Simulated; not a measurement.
# TiRu, r2SCAN: a self-consistent calculation at fixed positions

Program: an electronic-structure code (development build), plane waves with its own PAW datasets. The cell is a known structure type with other elements put in, at an estimated volume. It was generated, and needn't be a real material.

## Input

Lengths are in Å, energies in eV and positions fractional. Keys for the starting density, mixing and convergence are left out.

```yaml
crystal:
  lattice:
    - [3.000345, 0.0, 0.0]
    - [0.0, 3.000345, 0.0]
    - [0.0, 0.0, 3.185828]
  atoms:
    - { symbol: Ti, position: [0.5, 0.5, 0.5] }
    - { symbol: Ru, position: [0.0, 0.0, 0.0] }
kpoints:
  mp_grid: { grid: [6, 6, 6], shift: [0.5, 0.5, 0.5] }
magnetization:
  spin_polarized: false
scf:
  occupations: { method: fermi_dirac }
  lower_state_search: "off"
hamiltonian:
  pseudopotentials: { kind: paw }
  xc: r2scan
basis:
  ecutwfc: 500
```

## Result

- Free energy: -8396.7054 eV per cell, -4198.3527 eV per atom (its zero depends on the PAW datasets)
- Energy extrapolated to zero smearing: -8396.6930 eV per cell
- Valence electrons: 28
- k-points at the start of the run: 18
- Spin: not polarised

Electrons near each atom are the smooth valence density's integral over a sphere (radii in Å: Ti 1.40, Ru 1.40). The spheres may overlap, only waves up to 11 Å⁻¹ are summed, and the values aren't ionic charges.

| Atom | Electrons |
|---|---|
| Ti 1 | 11.20 |
| Ru 2 | 15.37 |

Long-wave Fourier components of the smooth valence density, as the integral over the cell of the density times exp(-iG·r), in electrons:

| h k l | d, Å | Re | Im |
|---|---|---|---|
| 0 0 1 | 3.186 | 2.60 | 0.00 |
| 0 1 0 | 3.000 | 2.40 | 0.00 |
| 1 0 0 | 3.000 | 2.40 | 0.00 |
| 0 1 1 | 2.184 | 11.9 | 0.00 |
| 0 1 -1 | 2.184 | 11.9 | 0.00 |
| 1 0 1 | 2.184 | 11.9 | 0.00 |
| 1 0 -1 | 2.184 | 11.9 | 0.00 |
| 1 1 0 | 2.122 | 11.4 | 0.00 |
| 1 -1 0 | 2.122 | 11.4 | 0.00 |
| 1 1 1 | 1.766 | 0.52 | 0.00 |
| 1 1 -1 | 1.766 | 0.52 | 0.00 |
| 1 -1 1 | 1.766 | 0.52 | 0.00 |
| 1 -1 -1 | 1.766 | 0.52 | 0.00 |
| 0 0 2 | 1.593 | 6.92 | 0.00 |

This state isn't known to be the ground state.
